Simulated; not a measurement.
# Sc3Ag3Sn3, PBE: a self-consistent calculation at fixed positions

Program: an electronic-structure code (development build), plane waves with its own PAW datasets. The cell is disordered. It was generated, and needn't be a real material.

## Input

Lengths are in Å, energies in eV and positions fractional. Keys for the starting density, mixing and convergence are left out.

```yaml
crystal:
  lattice:
    - [4.515018, 3.233105, 0.214501]
    - [-1.796118, 5.12128, 0.988385]
    - [-0.533993, 0.163568, 6.704658]
  atoms:
    - { symbol: Sc, position: [0.152935, 0.332777, 0.283501] }
    - { symbol: Sc, position: [0.434304, 0.430168, 0.763794] }
    - { symbol: Sc, position: [0.65577, 0.025357, 0.518723] }
    - { symbol: Ag, position: [0.856124, 0.711352, 0.936691] }
    - { symbol: Ag, position: [0.154048, 0.798856, 0.404969] }
    - { symbol: Ag, position: [0.805334, 0.131968, 0.097931] }
    - { symbol: Sn, position: [0.902364, 0.480016, 0.622171] }
    - { symbol: Sn, position: [0.3442, 0.988639, 0.02783] }
    - { symbol: Sn, position: [0.600464, 0.532161, 0.268567] }
kpoints:
  mp_grid: { grid: [4, 4, 3], shift: [0.0, 0.0, 0.5] }
magnetization:
  spin_polarized: false
scf:
  occupations: { method: fermi_dirac, width: 0.0101 }
  lower_state_search: "off"
hamiltonian:
  pseudopotentials: { kind: paw }
  xc: pbe
basis:
  ecutwfc: 420
```

## Result

- Free energy: -47251.2052 eV per cell, -5250.1339 eV per atom (its zero depends on the PAW datasets)
- Energy extrapolated to zero smearing: -47251.2037 eV per cell
- Valence electrons: 132
- k-points at the start of the run: 26
- Spin: not polarised

Electrons near each atom are the smooth valence density's integral over a sphere (radii in Å: Sc 1.40, Ag 1.40, Sn 1.40). The spheres may overlap, only waves up to 11 Å⁻¹ are summed, and the values aren't ionic charges.

| Atom | Electrons |
|---|---|
| Sc 1 | 9.67 |
| Sc 2 | 9.53 |
| Sc 3 | 9.54 |
| Ag 4 | 18.16 |
| Ag 5 | 18.27 |
| Ag 6 | 18.22 |
| Sn 7 | 12.52 |
| Sn 8 | 12.39 |
| Sn 9 | 12.56 |

Long-wave Fourier components of the smooth valence density, as the integral over the cell of the density times exp(-iG·r), in electrons:

| h k l | d, Å | Re | Im |
|---|---|---|---|
| 0 0 1 | 6.531 | 6.89 | -17.4 |
| 1 0 0 | 5.313 | 11.0 | 15.2 |
| 0 1 0 | 5.137 | -2.60 | 8.20 |
| 0 1 1 | 4.611 | 8.51 | -15.4 |
| 1 1 0 | 4.391 | 2.82 | 5.51 |
| 1 0 -1 | 4.296 | 4.84 | 15.6 |
| 1 0 1 | 3.967 | -8.84 | 12.8 |
| 1 1 1 | 3.902 | -16.1 | -22.1 |
| 0 1 -1 | 3.635 | 15.3 | 6.84 |
| 1 1 -1 | 3.431 | -0.48 | 16.5 |
| 0 0 2 | 3.265 | 12.4 | 2.00 |
| 1 -1 0 | 3.248 | -6.22 | -13.1 |
| 1 -1 -1 | 3.175 | 4.38 | -3.27 |
| 0 1 2 | 3.115 | 4.61 | 8.90 |

This state isn't known to be the ground state.
